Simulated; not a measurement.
# PdLu, r2SCAN: a self-consistent calculation at fixed positions

Program: an electronic-structure code (development build), plane waves with its own PAW datasets. The cell is a known structure type with other elements put in, at an estimated volume. It was generated, and needn't be a real material.

## Input

Lengths are in Å, energies in eV and positions fractional. Keys for the starting density, mixing and convergence are left out.

```yaml
crystal:
  lattice:
    - [3.371378, 0.0, 0.0]
    - [0.0, 3.371378, 0.0]
    - [0.0, 0.0, 3.371378]
  atoms:
    - { symbol: Pd, position: [0.0, 0.0, 0.0] }
    - { symbol: Lu, position: [0.5, 0.5, 0.5] }
kpoints:
  mp_grid: { grid: [5, 5, 5], shift: [0.0, 0.0, 0.0] }
magnetization:
  spin_polarized: false
scf:
  occupations: { method: methfessel_paxton, width: 0.1964 }
  lower_state_search: "off"
hamiltonian:
  pseudopotentials: { kind: paw }
  xc: r2scan
basis:
  ecutwfc: 500
```

## Result

- Free energy: -21731.2212 eV per cell, -10865.6106 eV per atom (its zero depends on the PAW datasets)
- Energy extrapolated to zero smearing: -21731.2213 eV per cell
- Valence electrons: 43
- k-points at the start of the run: 10
- Spin: not polarised

Electrons near each atom are the smooth valence density's integral over a sphere (radii in Å: Pd 1.40, Lu 1.40). The spheres may overlap, only waves up to 11 Å⁻¹ are summed, and the values aren't ionic charges.

| Atom | Electrons |
|---|---|
| Pd 1 | 17.46 |
| Lu 2 | 22.94 |

Long-wave Fourier components of the smooth valence density, as its integral over the cell times exp(-iG·r), in electrons:

| h k l | d, Å | Re | Im |
|---|---|---|---|
| 0 0 1 | 3.371 | -5.55 | 0.00 |
| 0 1 0 | 3.371 | -5.55 | 0.00 |
| 1 0 0 | 3.371 | -5.55 | 0.00 |
| 0 1 1 | 2.384 | 24.0 | 0.00 |
| 0 1 -1 | 2.384 | 24.0 | 0.00 |
| 1 0 1 | 2.384 | 24.0 | 0.00 |
| 1 0 -1 | 2.384 | 24.0 | 0.00 |
| 1 1 0 | 2.384 | 24.0 | 0.00 |
| 1 -1 0 | 2.384 | 24.0 | 0.00 |
| 1 1 1 | 1.946 | -5.26 | 0.00 |
| 1 1 -1 | 1.946 | -5.26 | 0.00 |
| 1 -1 1 | 1.946 | -5.26 | 0.00 |
| 1 -1 -1 | 1.946 | -5.26 | 0.00 |
| 0 0 2 | 1.686 | 15.7 | 0.00 |

This state isn't known to be the ground state.
